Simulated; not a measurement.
# Tm2Ir4, PBE: a self-consistent calculation at fixed positions

Program: an electronic-structure code (development build), plane waves with its own PAW datasets. The cell matches entry 1523513 of the Crystallography Open Database, at 1.013 times its volume per atom.

## Input

Lengths are in Å, energies in eV and positions fractional. Keys for the starting density, mixing and convergence are left out.

```yaml
crystal:
  lattice:
    - [0.0, 3.754913, 3.754913]
    - [3.754913, 0.0, 3.754913]
    - [3.754913, 3.754913, 0.0]
  atoms:
    - { symbol: Tm, position: [0.0, 0.0, 0.0] }
    - { symbol: Tm, position: [0.25, 0.25, 0.25] }
    - { symbol: Ir, position: [0.625, 0.625, 0.625] }
    - { symbol: Ir, position: [0.125, 0.625, 0.625] }
    - { symbol: Ir, position: [0.625, 0.625, 0.125] }
    - { symbol: Ir, position: [0.625, 0.125, 0.625] }
kpoints:
  mp_grid: { grid: [4, 4, 4], shift: [0.0, 0.0, 0.0] }
magnetization:
  spin_polarized: false
scf:
  occupations: { method: fermi_dirac }
  lower_state_search: "off"
hamiltonian:
  pseudopotentials: { kind: paw }
  xc: pbe
basis:
  ecutwfc: 420
```

## Result

- Free energy: -73567.9721 eV per cell, -12261.3287 eV per atom (its zero depends on the PAW datasets)
- Energy extrapolated to zero smearing: -73567.5405 eV per cell
- Valence electrons: 114
- k-points at the start of the run: 8
- Spin: not polarised

Electrons near each atom are the smooth valence density's integral over a sphere (radii in Å: Tm 1.40, Ir 1.40). The spheres may overlap, only waves up to 11 Å⁻¹ are summed, and the values aren't ionic charges.

| Atom | Electrons |
|---|---|
| Tm 1 | 21.00 |
| Tm 2 | 21.00 |
| Ir 3 | 16.22 |
| Ir 4 | 16.22 |
| Ir 5 | 16.22 |
| Ir 6 | 16.22 |

Long-wave Fourier components of the smooth valence density, as its integral over the cell times exp(-iG·r), in electrons:

| h k l | d, Å | Re | Im |
|---|---|---|---|
| 0 0 1 | 4.336 | 0.32 | -0.32 |
| 0 1 0 | 4.336 | 0.32 | -0.32 |
| 1 0 0 | 4.336 | 0.32 | -0.32 |
| 1 1 1 | 4.336 | 0.32 | 0.32 |
| 0 1 -1 | 2.655 | 29.0 | 0.00 |
| 1 0 -1 | 2.655 | 29.0 | 0.00 |
| 1 1 2 | 2.655 | 29.0 | 0.00 |
| 1 2 1 | 2.655 | 29.0 | 0.00 |
| 1 -1 0 | 2.655 | 29.0 | 0.00 |
| 2 1 1 | 2.655 | 29.0 | 0.00 |
| 0 1 2 | 2.264 | 22.9 | 22.9 |
| 0 2 1 | 2.264 | 22.9 | 22.9 |
| 1 0 2 | 2.264 | 22.9 | 22.9 |
| 1 1 -1 | 2.264 | 22.9 | -22.9 |

This state isn't known to be the ground state.
